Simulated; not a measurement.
# Ir4P6O4, r2SCAN: a self-consistent calculation at fixed positions

Program: an electronic-structure code (development build), plane waves with its own PAW datasets. The cell is a stack of two films. It was generated, and needn't be a real material.

## Input

Lengths are in Å, energies in eV and positions fractional. Keys for the starting density, mixing and convergence are left out.

```yaml
crystal:
  lattice:
    - [5.630956, -0.028586, 0.032709]
    - [-0.016586, 3.357246, 0.034518]
    - [0.059171, 0.107622, 10.257324]
  atoms:
    - { symbol: Ir, position: [0.61832, 0.381609, 0.388868] }
    - { symbol: Ir, position: [0.606089, 0.888623, 0.163878] }
    - { symbol: Ir, position: [0.112345, 0.873016, 0.107463] }
    - { symbol: Ir, position: [0.116897, 0.385191, 0.445733] }
    - { symbol: P, position: [0.801481, 0.394478, 0.038794] }
    - { symbol: P, position: [0.421088, 0.896346, 0.515793] }
    - { symbol: P, position: [0.926772, 0.880736, 0.318213] }
    - { symbol: P, position: [0.29937, 0.389977, 0.237346] }
    - { symbol: P, position: [0.352645, 0.672718, 0.69649] }
    - { symbol: P, position: [0.973326, 0.169894, 0.871431] }
    - { symbol: O, position: [0.786796, 0.670937, 0.695213] }
    - { symbol: O, position: [0.530105, 0.164589, 0.86988] }
    - { symbol: O, position: [0.157858, 0.161078, 0.700022] }
    - { symbol: O, position: [0.160575, 0.66311, 0.872473] }
kpoints:
  mp_grid: { grid: [3, 5, 2], shift: [0.5, 0.5, 0.0] }
magnetization:
  spin_polarized: false
scf:
  occupations: { method: fermi_dirac, width: 0.0235 }
  lower_state_search: "off"
hamiltonian:
  pseudopotentials: { kind: paw }
  xc: r2scan
basis:
  ecutwfc: 500
```

## Result

- Free energy: -54610.4683 eV per cell, -3900.7477 eV per atom (its zero depends on the PAW datasets)
- Energy extrapolated to zero smearing: -54610.4593 eV per cell
- Valence electrons: 122
- k-points at the start of the run: 16
- Spin: not polarised

Electrons near each atom are the smooth valence density's integral over a sphere (radii in Å: Ir 1.40, P 1.39, O 0.95). The spheres may overlap, only waves up to 11 Å⁻¹ are summed, and the values aren't ionic charges.

| Atom | Electrons |
|---|---|
| Ir 1 | 16.25 |
| Ir 2 | 16.25 |
| Ir 3 | 16.20 |
| Ir 4 | 16.18 |
| P 5 | 5.05 |
| P 6 | 5.21 |
| P 7 | 5.18 |
| P 8 | 5.23 |
| P 9 | 4.68 |
| P 10 | 4.71 |
| O 11 | 5.30 |
| O 12 | 5.31 |
| O 13 | 5.59 |
| O 14 | 5.60 |

Long-wave Fourier components of the smooth valence density, as its integral over the cell times exp(-iG·r), in electrons:

| h k l | d, Å | Re | Im |
|---|---|---|---|
| 0 0 1 | 10.255 | -2.37 | -21.9 |
| 1 0 0 | 5.630 | 2.79 | -5.29 |
| 0 0 2 | 5.128 | -1.35 | 1.81 |
| 1 0 1 | 4.960 | 10.5 | 7.17 |
| 1 0 -1 | 4.911 | -4.24 | -4.99 |
| 1 0 2 | 3.813 | 5.81 | -9.57 |
| 1 0 -2 | 3.769 | 9.55 | -3.17 |
| 0 0 3 | 3.418 | -14.1 | -26.5 |
| 0 1 0 | 3.357 | -0.06 | 0.52 |
| 0 1 1 | 3.210 | 23.1 | 13.5 |
| 0 1 -1 | 3.171 | 17.4 | 19.5 |
| 1 0 3 | 2.937 | 1.40 | -0.79 |
| 1 0 -3 | 2.907 | 4.32 | 16.6 |
| 1 -1 0 | 2.896 | -1.37 | -3.67 |

This state isn't known to be the ground state.
